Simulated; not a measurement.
# BaBi2NiO5, PBE +U: a self-consistent calculation at fixed positions

Program: an electronic-structure code (development build), plane waves with its own PAW datasets. The cell is a known structure type with other elements put in, at an estimated volume. It was generated, and needn't be a real material.

## Input

Lengths are in Å, energies in eV and positions fractional. Keys for the starting density, mixing and convergence are left out.

```yaml
crystal:
  lattice:
    - [0.0, 5.990337, 0.0]
    - [3.844045, 0.0, 0.0]
    - [1.922022, 2.995168, -5.938075]
  atoms:
    - { symbol: Ba, position: [0.0, 0.0, 0.0] }
    - { symbol: Bi, position: [0.7033, 0.2033, 0.5934] }
    - { symbol: Bi, position: [0.2967, 0.7967, 0.4066] }
    - { symbol: Ni, position: [0.5, 0.5, 0.0] }
    - { symbol: O, position: [0.5, 0.0, 0.0] }
    - { symbol: O, position: [0.11, 0.353, 0.294] }
    - { symbol: O, position: [0.596, 0.353, 0.294] }
    - { symbol: O, position: [0.89, 0.647, 0.706] }
    - { symbol: O, position: [0.404, 0.647, 0.706] }
kpoints:
  mp_grid: { grid: [4, 5, 3], shift: [0.5, 0.5, 0.0] }
magnetization:
  spin_polarized: false
scf:
  occupations: { method: fermi_dirac }
  lower_state_search: "off"
hamiltonian:
  pseudopotentials: { kind: paw }
  xc: pbe
  hubbard:
    projectors: all-electron-ortho-atomic
    sites: [{ species: Ni, l: d, u_eff: 3.64 }]
basis:
  ecutwfc: 420
```

## Result

- Free energy: -39417.2096 eV per cell, -4379.6900 eV per atom (its zero depends on the PAW datasets)
- Energy extrapolated to zero smearing: -39417.1532 eV per cell
- Valence electrons: 88
- k-points at the start of the run: 30
- Spin: not polarised

Electrons near each atom are the smooth valence density's integral over a sphere (radii in Å: Ba 1.40, Bi 1.40, Ni 1.38, O 0.95). The spheres may overlap, only waves up to 11 Å⁻¹ are summed, and the values aren't ionic charges.

| Atom | Electrons |
|---|---|
| Ba 1 | 7.32 |
| Bi 2 | 12.65 |
| Bi 3 | 12.65 |
| Ni 4 | 17.79 |
| O 5 | 5.69 |
| O 6 | 5.57 |
| O 7 | 5.57 |
| O 8 | 5.57 |
| O 9 | 5.57 |

Eigenvalues of the Hubbard occupation matrices (for one spin):

- Ni 4 3d: 0.43 0.91 0.98 0.99 0.99

Long-wave Fourier components of the smooth valence density, as its integral over the cell times exp(-iG·r), in electrons:

| h k l | d, Å | Re | Im |
|---|---|---|---|
| 0 0 1 | 5.938 | 2.85 | 0.00 |
| 1 0 0 | 5.348 | -22.5 | 0.00 |
| 1 0 1 | 5.348 | -22.5 | 0.00 |
| 0 1 0 | 3.657 | -11.8 | 0.00 |
| 0 1 1 | 3.657 | -11.8 | 0.00 |
| 1 0 2 | 3.303 | -0.75 | 0.00 |
| 1 0 -1 | 3.303 | -0.75 | 0.00 |
| 1 1 1 | 3.235 | -2.97 | 0.00 |
| 1 -1 0 | 3.235 | -2.97 | 0.00 |
| 2 0 1 | 2.995 | 19.0 | 0.00 |
| 0 0 2 | 2.969 | 12.1 | 0.00 |
| 1 1 0 | 2.841 | 24.1 | 0.00 |
| 1 1 2 | 2.841 | 24.1 | 0.00 |
| 1 -1 1 | 2.841 | 24.1 | 0.00 |

This state isn't known to be the ground state.
